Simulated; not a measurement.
# Mn2O2, r2SCAN: a self-consistent calculation at fixed positions

Program: an electronic-structure code (development build), plane waves with its own PAW datasets. The cell is a known structure type with other elements put in, at an estimated volume. It was generated, and needn't be a real material.

## Input

Lengths are in Å, energies in eV and positions fractional. Keys for the starting density, mixing and convergence are left out.

```yaml
crystal:
  lattice:
    - [4.53345139, 2.26672569, 2.26672569]
    - [2.26672569, 4.53345139, 2.26672569]
    - [2.26672569, 2.26672569, 4.53345139]
  atoms:
    - { symbol: Mn, position: [0.0, 0.0, 0.0], spin: 4.5 }
    - { symbol: Mn, position: [0.5, 0.5, 0.5], spin: 4.5 }
    - { symbol: O, position: [0.25, 0.25, 0.25] }
    - { symbol: O, position: [0.75, 0.75, 0.75] }
kpoints:
  mp_grid: { grid: [7, 7, 7], shift: [0.0, 0.0, 0.0] }
magnetization:
  spin_polarized: true
scf:
  occupations: { method: fermi_dirac }
hamiltonian:
  pseudopotentials: { kind: paw }
  xc: r2scan
basis:
  ecutwfc: 500
```

## Result

- Free energy: -8947.3197 eV per cell, -2236.8299 eV per atom (its zero depends on the PAW datasets)
- Energy extrapolated to zero smearing: -8947.3197 eV per cell
- Valence electrons: 42
- k-points at the start of the run: 172 (the crystal's symmetry wasn't imposed)
- Spin: collinear
- Total spin moment of the cell: about 0.0 μB

Electrons near each atom are the smooth valence density's integral over a sphere (radii in Å: Mn 1.40, O 0.95). The spheres may overlap, only waves up to 11 Å⁻¹ are summed, and the values aren't ionic charges. The spin moments are the program's own, from other spheres that don't overlap.

| Atom | Electrons | Spin moment, μB |
|---|---|---|
| Mn 1 | 14.01 | 4.25 |
| Mn 2 | 14.01 | -4.25 |
| O 3 | 5.67 | 0.00 |
| O 4 | 5.67 | 0.00 |

Long-wave Fourier components of the smooth valence density, as its integral over the cell times exp(-iG·r), in electrons:

| h k l | d, Å | Re | Im |
|---|---|---|---|
| 0 1 1 | 2.617 | 10.8 | 0.00 |
| 1 0 1 | 2.617 | 10.8 | 0.00 |
| 1 1 0 | 2.617 | 10.8 | 0.00 |
| 2 2 2 | 2.617 | 10.8 | 0.00 |
| 1 1 2 | 2.267 | 24.2 | 0.00 |
| 1 2 1 | 2.267 | 24.2 | 0.00 |
| 2 1 1 | 2.267 | 24.2 | 0.00 |
| 0 1 -1 | 1.603 | 15.8 | 0.00 |
| 1 0 -1 | 1.603 | 15.8 | 0.00 |
| 1 -1 0 | 1.603 | 15.8 | 0.00 |
| 2 3 3 | 1.603 | 15.8 | 0.00 |
| 3 2 3 | 1.603 | 15.8 | 0.00 |
| 3 3 2 | 1.603 | 15.8 | 0.00 |
| 0 2 0 | 1.367 | 6.35 | 0.00 |

This state isn't known to be the ground state.
